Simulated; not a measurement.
# Cl8Nb2, PBE: a self-consistent calculation at fixed positions

Program: an electronic-structure code (development build), plane waves with its own PAW datasets. The cell matches entry 4343693 of the Crystallography Open Database, at 0.976 times its volume per atom.

## Input

Lengths are in Å, energies in eV and positions fractional. Keys for the starting density, mixing and convergence are left out.

```yaml
crystal:
  lattice:
    - [0.0, 6.767854, 0.0]
    - [3.890013, -3.383927, 4.387767]
    - [4.184196, 3.383927, -4.387767]
  atoms:
    - { symbol: Cl, position: [0.66734, 0.19182, 0.85714] }
    - { symbol: Cl, position: [0.33266, 0.80818, 0.14286] }
    - { symbol: Cl, position: [0.26673, 0.7441, 0.69806] }
    - { symbol: Cl, position: [0.22069, 0.2559, 0.30194] }
    - { symbol: Cl, position: [0.73327, 0.2559, 0.30194] }
    - { symbol: Cl, position: [0.77931, 0.7441, 0.69806] }
    - { symbol: Cl, position: [0.2132, 0.24133, 0.81493] }
    - { symbol: Cl, position: [0.7868, 0.75867, 0.18507] }
    - { symbol: Nb, position: [0.22198, 0.0, 0.0] }
    - { symbol: Nb, position: [0.77802, 0.0, 0.0] }
kpoints:
  mp_grid: { grid: [4, 3, 3], shift: [0.5, 0.5, 0.0] }
magnetization:
  spin_polarized: false
scf:
  occupations: { method: gaussian, width: 0.0119 }
  lower_state_search: "off"
hamiltonian:
  pseudopotentials: { kind: paw }
  xc: pbe
basis:
  ecutwfc: 420
```

## Result

- Free energy: -17752.7731 eV per cell, -1775.2773 eV per atom (its zero depends on the PAW datasets)
- Energy extrapolated to zero smearing: -17752.7731 eV per cell
- Valence electrons: 82
- k-points at the start of the run: 18
- Spin: not polarised

Electrons near each atom are the smooth valence density's integral over a sphere (radii in Å: Cl 1.28, Nb 1.40). The spheres may overlap, only waves up to 11 Å⁻¹ are summed, and the values aren't ionic charges.

| Atom | Electrons |
|---|---|
| Cl 1 | 6.36 |
| Cl 2 | 6.36 |
| Cl 3 | 6.26 |
| Cl 4 | 6.26 |
| Cl 5 | 6.26 |
| Cl 6 | 6.26 |
| Cl 7 | 6.30 |
| Cl 8 | 6.30 |
| Nb 9 | 11.61 |
| Nb 10 | 11.61 |

Long-wave Fourier components of the smooth valence density, as its integral over the cell times exp(-iG·r), in electrons:

| h k l | d, Å | Re | Im |
|---|---|---|---|
| 0 0 1 | 6.042 | 25.7 | 0.00 |
| 0 1 0 | 5.843 | 25.0 | 0.00 |
| 1 0 0 | 5.359 | 1.47 | 0.00 |
| 1 -1 1 | 5.359 | 1.47 | 0.00 |
| 1 0 1 | 5.186 | 3.26 | 0.00 |
| 1 -1 0 | 5.186 | 3.26 | 0.00 |
| 0 1 -1 | 4.388 | 23.7 | 0.00 |
| 0 1 1 | 4.035 | 17.2 | 0.00 |
| 1 -1 2 | 3.386 | -1.09 | 0.00 |
| 1 0 -1 | 3.386 | -1.09 | 0.00 |
| 2 -1 1 | 3.384 | -13.9 | 0.00 |
| 1 1 0 | 3.315 | 0.12 | 0.00 |
| 1 -2 1 | 3.315 | 0.12 | 0.00 |
| 1 0 2 | 3.256 | 0.62 | 0.00 |

This state isn't known to be the ground state.
